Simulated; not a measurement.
# FeAuNi4S8, LDA: a self-consistent calculation at fixed positions

Program: an electronic-structure code (development build), plane waves with its own PAW datasets. The cell is a crystal's, with a point defect. It was generated, and needn't be a real material.

## Input

Lengths are in Å, energies in eV and positions fractional. Keys for the starting density, mixing and convergence are left out.

```yaml
crystal:
  lattice:
    - [-0.010114, 4.743988, 4.715974]
    - [4.684697, -0.008009, 4.713869]
    - [4.670729, 4.727915, 0.00596]
  atoms:
    - { symbol: Fe, position: [0.12301, 0.111845, 0.118685] }
    - { symbol: Au, position: [0.899002, 0.857989, 0.875423] }
    - { symbol: Ni, position: [0.533911, 0.485368, 0.499501] }
    - { symbol: Ni, position: [0.01469, 0.526556, 0.447589] }
    - { symbol: Ni, position: [0.504281, 0.495114, 0.004267] }
    - { symbol: Ni, position: [0.510973, 0.005774, 0.514594] }
    - { symbol: S, position: [0.253614, 0.249139, 0.242987] }
    - { symbol: S, position: [0.301588, 0.732036, 0.757843] }
    - { symbol: S, position: [0.290263, 0.233078, 0.75209] }
    - { symbol: S, position: [0.722289, 0.287431, 0.727062] }
    - { symbol: S, position: [0.723915, 0.259339, 0.231663] }
    - { symbol: S, position: [0.732223, 0.744077, 0.72919] }
    - { symbol: S, position: [0.18788, 0.714836, 0.302363] }
    - { symbol: S, position: [0.74067, 0.726176, 0.299371] }
kpoints:
  mp_grid: { grid: [4, 4, 4], shift: [0.0, 0.0, 0.0] }
magnetization:
  spin_polarized: false
scf:
  occupations: { method: tetrahedron }
  lower_state_search: "off"
hamiltonian:
  pseudopotentials: { kind: paw }
  xc: lda
total_charge: -1
basis:
  ecutwfc: 420
```

## Result

- Free energy: -47324.6092 eV per cell, -3380.3292 eV per atom (its zero depends on the PAW datasets)
- Valence electrons: 156
- k-points at the start of the run: 36
- Spin: not polarised

Electrons near each atom are the smooth valence density's integral over a sphere (radii in Å: Fe 1.40, Au 1.40, Ni 1.38, S 1.32). The spheres may overlap, only waves up to 11 Å⁻¹ are summed, and the values aren't ionic charges.

| Atom | Electrons |
|---|---|
| Fe 1 | 16.54 |
| Au 2 | 18.31 |
| Ni 3 | 18.46 |
| Ni 4 | 19.03 |
| Ni 5 | 18.40 |
| Ni 6 | 18.43 |
| S 7 | 5.48 |
| S 8 | 5.71 |
| S 9 | 5.62 |
| S 10 | 5.73 |
| S 11 | 5.63 |
| S 12 | 5.65 |
| S 13 | 6.44 |
| S 14 | 5.82 |

Long-wave Fourier components of the smooth valence density, as its integral over the cell times exp(-iG·r), in electrons:

| h k l | d, Å | Re | Im |
|---|---|---|---|
| 1 0 0 | 5.451 | -12.4 | 3.68 |
| 0 1 0 | 5.448 | -14.6 | 3.39 |
| 1 1 1 | 5.436 | 16.9 | 0.42 |
| 0 0 1 | 5.426 | -12.9 | -2.17 |
| 1 0 1 | 4.740 | 2.58 | -12.6 |
| 1 1 0 | 4.712 | 1.77 | 6.38 |
| 0 1 1 | 4.683 | -0.08 | 5.04 |
| 2 1 1 | 3.345 | -24.6 | -0.48 |
| 1 -1 0 | 3.340 | 24.1 | -12.1 |
| 0 1 -1 | 3.339 | 23.8 | -7.87 |
| 1 2 1 | 3.323 | -25.2 | -3.73 |
| 1 1 2 | 3.323 | -23.1 | -6.23 |
| 1 0 -1 | 3.320 | 25.1 | 3.00 |
| 2 0 1 | 2.859 | -39.7 | 7.90 |

This state isn't known to be the ground state.
